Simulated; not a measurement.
# Rb2O2, PBE: a self-consistent calculation at fixed positions

Program: an electronic-structure code (development build), plane waves with its own PAW datasets. The cell is strained, with displaced atoms. It was generated, and needn't be a real material.

## Input

Lengths are in Å, energies in eV and positions fractional. Keys for the starting density, mixing and convergence are left out.

```yaml
crystal:
  lattice:
    - [-2.139301, 3.612112, 3.052571]
    - [4.284445, 0.003371, 0.000115]
    - [2.144979, 3.607808, -3.043494]
  atoms:
    - { symbol: Rb, position: [0.277277, 0.03158, 0.250683] }
    - { symbol: Rb, position: [0.701116, 0.017711, 0.740995] }
    - { symbol: O, position: [0.372894, 0.312851, 0.650774] }
    - { symbol: O, position: [0.577988, 0.576748, 0.377004] }
kpoints:
  mp_grid: { grid: [4, 5, 4], shift: [0.5, 0.0, 0.5] }
magnetization:
  spin_polarized: false
scf:
  occupations: { method: fermi_dirac }
  lower_state_search: "off"
hamiltonian:
  pseudopotentials: { kind: paw }
  xc: pbe
basis:
  ecutwfc: 420
```

## Result

- Free energy: -7668.2416 eV per cell, -1917.0604 eV per atom (its zero depends on the PAW datasets)
- Energy extrapolated to zero smearing: -7668.2416 eV per cell
- Valence electrons: 30
- k-points at the start of the run: 40
- Spin: not polarised

Electrons near each atom are the smooth valence density's integral over a sphere (radii in Å: Rb 1.40, O 0.95). The spheres may overlap, only waves up to 11 Å⁻¹ are summed, and the values aren't ionic charges.

| Atom | Electrons |
|---|---|
| Rb 1 | 7.52 |
| Rb 2 | 7.54 |
| O 3 | 5.65 |
| O 4 | 5.64 |

Long-wave Fourier components of the smooth valence density, as its integral over the cell times exp(-iG·r), in electrons:

| h k l | d, Å | Re | Im |
|---|---|---|---|
| 1 0 0 | 4.664 | -11.6 | -1.55 |
| 0 0 1 | 4.652 | -7.49 | 0.62 |
| 0 1 1 | 3.687 | 8.95 | 2.67 |
| 1 -1 0 | 3.682 | 7.73 | -2.32 |
| 1 0 1 | 3.610 | -0.28 | -0.28 |
| 0 1 0 | 3.505 | 3.77 | -3.73 |
| 1 -1 -1 | 3.505 | 2.19 | 2.70 |
| 1 0 -1 | 3.048 | 8.56 | 0.39 |
| 1 1 1 | 2.518 | -11.7 | -2.12 |
| 2 -1 0 | 2.515 | -12.3 | -1.39 |
| 0 1 2 | 2.515 | -11.0 | -0.18 |
| 1 -1 1 | 2.511 | -9.63 | -0.46 |
| 1 1 0 | 2.351 | -1.08 | 0.38 |
| 2 -1 -1 | 2.349 | -0.45 | -0.47 |

This state isn't known to be the ground state.
